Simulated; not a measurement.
# I6Cs2Te, a composed functional: a self-consistent calculation at fixed positions

Program: an electronic-structure code (development build), plane waves with its own PAW datasets. The cell matches entry 1534979 of the Crystallography Open Database, at 1.030 times its volume per atom.

## Input

Lengths are in Å, energies in eV and positions fractional. Keys for the starting density, mixing and convergence are left out.

```yaml
crystal:
  lattice:
    - [0.0, 5.908081, 5.908081]
    - [5.908081, 0.0, 5.908081]
    - [5.908081, 5.908081, 0.0]
  atoms:
    - { symbol: I, position: [0.75, 0.25, 0.25] }
    - { symbol: I, position: [0.25, 0.75, 0.25] }
    - { symbol: I, position: [0.25, 0.75, 0.75] }
    - { symbol: I, position: [0.75, 0.25, 0.75] }
    - { symbol: I, position: [0.25, 0.25, 0.75] }
    - { symbol: I, position: [0.75, 0.75, 0.25] }
    - { symbol: Cs, position: [0.25, 0.25, 0.25] }
    - { symbol: Cs, position: [0.75, 0.75, 0.75] }
    - { symbol: Te, position: [0.0, 0.0, 0.0] }
kpoints:
  mp_grid: { grid: [3, 3, 3], shift: [0.0, 0.0, 0.0] }
magnetization:
  spin_polarized: false
scf:
  occupations: { method: cold, width: 0.1925 }
  lower_state_search: "off"
hamiltonian:
  pseudopotentials: { kind: paw }
  xc: { exchange: { slater: 0.46, b88: 0.54 }, correlation: lyp }
basis:
  ecutwfc: 420
```

## Result

- Free energy: -62565.8611 eV per cell, -6951.7623 eV per atom (its zero depends on the PAW datasets)
- Energy extrapolated to zero smearing: -62565.8611 eV per cell
- Valence electrons: 136
- k-points at the start of the run: 4
- Spin: not polarised

Electrons near each atom are the smooth valence density's integral over a sphere (radii in Å: I 1.40, Cs 1.40, Te 1.40). The spheres may overlap, only waves up to 11 Å⁻¹ are summed, and the values aren't ionic charges.

| Atom | Electrons |
|---|---|
| I 1 | 15.06 |
| I 2 | 15.06 |
| I 3 | 15.06 |
| I 4 | 15.06 |
| I 5 | 15.06 |
| I 6 | 15.06 |
| Cs 7 | 6.65 |
| Cs 8 | 6.65 |
| Te 9 | 13.84 |

Long-wave Fourier components of the smooth valence density, as its integral over the cell times exp(-iG·r), in electrons:

| h k l | d, Å | Re | Im |
|---|---|---|---|
| 0 0 1 | 6.822 | 14.0 | 0.00 |
| 0 1 0 | 6.822 | 14.0 | 0.00 |
| 1 0 0 | 6.822 | 14.0 | 0.00 |
| 1 1 1 | 6.822 | 14.0 | 0.00 |
| 0 1 1 | 5.908 | 29.7 | 0.00 |
| 1 0 1 | 5.908 | 29.7 | 0.00 |
| 1 1 0 | 5.908 | 29.7 | 0.00 |
| 1 2 1 | 4.178 | -4.29 | 0.00 |
| 2 1 1 | 4.178 | -4.29 | 0.00 |
| 0 1 -1 | 4.178 | -4.29 | 0.00 |
| 1 0 -1 | 4.178 | -4.29 | 0.00 |
| 1 1 2 | 4.178 | -4.29 | 0.00 |
| 1 -1 0 | 4.178 | -4.29 | 0.00 |
| 0 1 2 | 3.563 | 10.5 | 0.00 |

This state isn't known to be the ground state.
